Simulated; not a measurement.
# IrCd2Na3O6, a composed functional: a self-consistent calculation at fixed positions

Program: an electronic-structure code (development build), plane waves with its own PAW datasets. The cell is strained, with displaced atoms. It was generated, and needn't be a real material.

## Input

Lengths are in Å, energies in eV and positions fractional. Keys for the starting density, mixing and convergence are left out.

```yaml
crystal:
  lattice:
    - [2.80938, 4.674171, 0.062326]
    - [2.796579, -4.666761, -0.191325]
    - [2.043353, -0.136112, -5.667665]
  atoms:
    - { symbol: Ir, position: [0.011759, 0.010506, 0.999814] }
    - { symbol: Cd, position: [0.666077, 0.334251, 0.996296] }
    - { symbol: Cd, position: [0.34033, 0.665191, 0.989722] }
    - { symbol: Na, position: [0.493799, 0.498186, 0.500608] }
    - { symbol: Na, position: [0.829371, 0.169719, 0.494514] }
    - { symbol: Na, position: [0.168585, 0.825644, 0.496763] }
    - { symbol: O, position: [0.644667, 0.932347, 0.214193] }
    - { symbol: O, position: [0.062333, 0.364766, 0.785575] }
    - { symbol: O, position: [0.361098, 0.064732, 0.780565] }
    - { symbol: O, position: [0.947109, 0.649611, 0.211182] }
    - { symbol: O, position: [0.788867, 0.778815, 0.78884] }
    - { symbol: O, position: [0.219233, 0.222833, 0.207426] }
kpoints:
  mp_grid: { grid: [4, 4, 3], shift: [0.0, 0.5, 0.5] }
magnetization:
  spin_polarized: false
scf:
  occupations: { method: fermi_dirac }
  lower_state_search: "off"
hamiltonian:
  pseudopotentials: { kind: paw }
  xc:
    exchange: { pbe: { weight: 1.0, kappa: 0.534, mu: 0.1733 } }
    correlation: pbe
basis:
  ecutwfc: 420
```

## Result

- Free energy: -36091.6191 eV per cell, -3007.6349 eV per atom (its zero depends on the PAW datasets)
- Energy extrapolated to zero smearing: -36091.4987 eV per cell
- Valence electrons: 120
- k-points at the start of the run: 24
- Spin: not polarised

Electrons near each atom are the smooth valence density's integral over a sphere (radii in Å: Ir 1.40, Cd 1.40, Na 1.40, O 0.95). The spheres may overlap, only waves up to 11 Å⁻¹ are summed, and the values aren't ionic charges.

| Atom | Electrons |
|---|---|
| Ir 1 | 16.57 |
| Cd 2 | 18.89 |
| Cd 3 | 18.90 |
| Na 4 | 8.46 |
| Na 5 | 8.42 |
| Na 6 | 8.44 |
| O 7 | 5.63 |
| O 8 | 5.67 |
| O 9 | 5.64 |
| O 10 | 5.66 |
| O 11 | 5.62 |
| O 12 | 5.65 |

Long-wave Fourier components of the smooth valence density, as its integral over the cell times exp(-iG·r), in electrons:

| h k l | d, Å | Re | Im |
|---|---|---|---|
| 0 0 1 | 5.613 | 32.9 | 1.25 |
| 1 -1 0 | 4.666 | 1.42 | 0.32 |
| 1 0 0 | 4.603 | 1.21 | -1.08 |
| 0 1 0 | 4.522 | 0.85 | -0.45 |
| 0 1 1 | 4.301 | -0.95 | -1.96 |
| 1 0 1 | 4.214 | -0.21 | -1.26 |
| 1 -1 -1 | 3.683 | -1.10 | 0.70 |
| 1 -1 1 | 3.500 | -0.87 | -0.76 |
| 1 0 -1 | 3.138 | -4.96 | 0.61 |
| 0 1 -1 | 3.054 | -4.07 | 0.39 |
| 0 1 2 | 2.855 | -8.54 | -1.98 |
| 0 0 2 | 2.807 | 31.0 | 2.34 |
| 1 1 1 | 2.786 | 14.6 | -1.58 |
| 1 0 2 | 2.785 | -7.66 | -1.14 |

This state isn't known to be the ground state.
